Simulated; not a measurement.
# Cu2GeAgSe4, a composed functional: a self-consistent calculation at fixed positions

Program: an electronic-structure code (development build), plane waves with its own PAW datasets. The cell is a known structure type with other elements put in, at an estimated volume. It was generated, and needn't be a real material.

## Input

Lengths are in Å, energies in eV and positions fractional. Keys for the starting density, mixing and convergence are left out.

```yaml
crystal:
  lattice:
    - [0.0, 5.6685, 0.0]
    - [5.6685, 0.0, 0.0]
    - [2.83425, 2.83425, -5.580003]
  atoms:
    - { symbol: Cu, position: [0.25, 0.75, 0.5] }
    - { symbol: Cu, position: [0.75, 0.25, 0.5] }
    - { symbol: Ge, position: [0.5, 0.5, 0.0] }
    - { symbol: Ag, position: [0.0, 0.0, 0.0] }
    - { symbol: Se, position: [0.3794, 0.3794, 0.7526] }
    - { symbol: Se, position: [0.6206, 0.132, 0.2474] }
    - { symbol: Se, position: [0.868, 0.868, 0.7526] }
    - { symbol: Se, position: [0.132, 0.6206, 0.2474] }
kpoints:
  mp_grid: { grid: [2, 2, 2], shift: [0, 0, 0] }
magnetization:
  spin_polarized: false
scf:
  occupations: { method: fermi_dirac, width: 0.033 }
hamiltonian:
  pseudopotentials: { kind: paw }
  xc: { exchange: pbe, correlation: pbe, exx: { coeff: 0.217 } }
basis:
  ecutwfc: 420
```

## Result

The hybrid ran on the mesh above. Its free energy and density were then corrected to a 4×4×3 mesh, by adding the change that a PBE run showed between the two meshes.

- Free energy: -47020.1900 eV per cell, -5877.5237 eV per atom (its zero depends on the PAW datasets)
- Valence electrons: 135
- k-points at the start of the run: 4
- Spin: not polarised

Electrons near each atom are the smooth valence density's integral over a sphere (radii in Å: Cu 1.40, Ge 1.40, Ag 1.40, Se 1.40). The spheres may overlap, only waves up to 11 Å⁻¹ are summed, and the values aren't ionic charges.

| Atom | Electrons |
|---|---|
| Cu 1 | 18.49 |
| Cu 2 | 18.49 |
| Ge 3 | 13.00 |
| Ag 4 | 18.26 |
| Se 5 | 15.13 |
| Se 6 | 15.13 |
| Se 7 | 15.13 |
| Se 8 | 15.13 |

Long-wave Fourier components of the smooth valence density, as its integral over the cell times exp(-iG·r), in electrons:

| h k l | d, Å | Re | Im |
|---|---|---|---|
| 0 0 1 | 5.580 | -5.06 | 0.00 |
| 0 1 0 | 5.054 | 2.97 | 0.00 |
| 1 0 0 | 5.054 | 2.97 | 0.00 |
| 0 1 1 | 5.054 | 2.97 | 0.00 |
| 1 0 1 | 5.054 | 2.97 | 0.00 |
| 1 1 1 | 4.008 | -6.58 | 0.00 |
| 1 -1 0 | 4.008 | -6.58 | 0.00 |
| 1 1 0 | 3.255 | 53.5 | 45.6 |
| 1 -1 1 | 3.255 | 53.5 | 45.6 |
| 1 -1 -1 | 3.255 | 53.5 | -45.6 |
| 1 1 2 | 3.255 | 53.5 | -45.6 |
| 0 1 2 | 3.110 | 4.41 | 0.00 |
| 0 1 -1 | 3.110 | 4.41 | 0.00 |
| 1 0 2 | 3.110 | 4.41 | 0.00 |

This state isn't known to be the ground state.
